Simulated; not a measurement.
# Zn2Sb8, PBE: a self-consistent calculation at fixed positions

Program: an electronic-structure code (development build), plane waves with its own PAW datasets. The cell is a known structure type with other elements put in, at an estimated volume. It was generated, and needn't be a real material.

## Input

Lengths are in Å, energies in eV and positions fractional. Keys for the starting density, mixing and convergence are left out.

```yaml
crystal:
  lattice:
    - [5.870317, 0.0, 0.0]
    - [0.0, 5.781204, 0.0]
    - [1.403875, 0.0, 8.416286]
  atoms:
    - { symbol: Zn, position: [0.0, 0.0, 0.0] }
    - { symbol: Zn, position: [0.0, 0.5, 0.5] }
    - { symbol: Sb, position: [0.259, 0.295, 0.75] }
    - { symbol: Sb, position: [0.741, 0.795, 0.75] }
    - { symbol: Sb, position: [0.741, 0.705, 0.25] }
    - { symbol: Sb, position: [0.259, 0.205, 0.25] }
    - { symbol: Sb, position: [0.398, 0.897, 0.403] }
    - { symbol: Sb, position: [0.602, 0.397, 0.097] }
    - { symbol: Sb, position: [0.602, 0.103, 0.597] }
    - { symbol: Sb, position: [0.398, 0.603, 0.903] }
kpoints:
  mp_grid: { grid: [3, 3, 2], shift: [0.0, 0.5, 0.5] }
magnetization:
  spin_polarized: false
scf:
  occupations: { method: fermi_dirac, width: 0.0207 }
  lower_state_search: "off"
hamiltonian:
  pseudopotentials: { kind: paw }
  xc: pbe
basis:
  ecutwfc: 420
```

## Result

- Free energy: -58505.0243 eV per cell, -5850.5024 eV per atom (its zero depends on the PAW datasets)
- Energy extrapolated to zero smearing: -58505.0243 eV per cell
- Valence electrons: 144
- k-points at the start of the run: 6
- Spin: not polarised

Electrons near each atom are the smooth valence density's integral over a sphere (radii in Å: Zn 1.40, Sb 1.40). The spheres may overlap, only waves up to 11 Å⁻¹ are summed, and the values aren't ionic charges.

| Atom | Electrons |
|---|---|
| Zn 1 | 10.89 |
| Zn 2 | 10.89 |
| Sb 3 | 13.44 |
| Sb 4 | 13.44 |
| Sb 5 | 13.44 |
| Sb 6 | 13.44 |
| Sb 7 | 13.59 |
| Sb 8 | 13.59 |
| Sb 9 | 13.59 |
| Sb 10 | 13.59 |

Long-wave Fourier components of the smooth valence density, as its integral over the cell times exp(-iG·r), in electrons:

| h k l | d, Å | Re | Im |
|---|---|---|---|
| 1 0 0 | 5.790 | -22.0 | 0.00 |
| 0 1 1 | 4.765 | -10.4 | 0.00 |
| 0 1 -1 | 4.765 | -10.4 | 0.00 |
| 0 0 2 | 4.208 | -9.65 | 0.00 |
| 1 1 0 | 4.091 | -26.3 | 0.00 |
| 1 -1 0 | 4.091 | 26.3 | 0.00 |
| 1 1 1 | 3.860 | 17.8 | 0.00 |
| 1 -1 1 | 3.860 | 17.8 | 0.00 |
| 1 0 2 | 3.707 | 32.7 | 0.00 |
| 1 1 -1 | 3.522 | 61.3 | 0.00 |
| 1 -1 -1 | 3.522 | 61.3 | 0.00 |
| 0 1 2 | 3.402 | -22.1 | 0.00 |
| 0 1 -2 | 3.402 | 22.1 | 0.00 |
| 1 0 -2 | 3.165 | -11.8 | 0.00 |

This state isn't known to be the ground state.
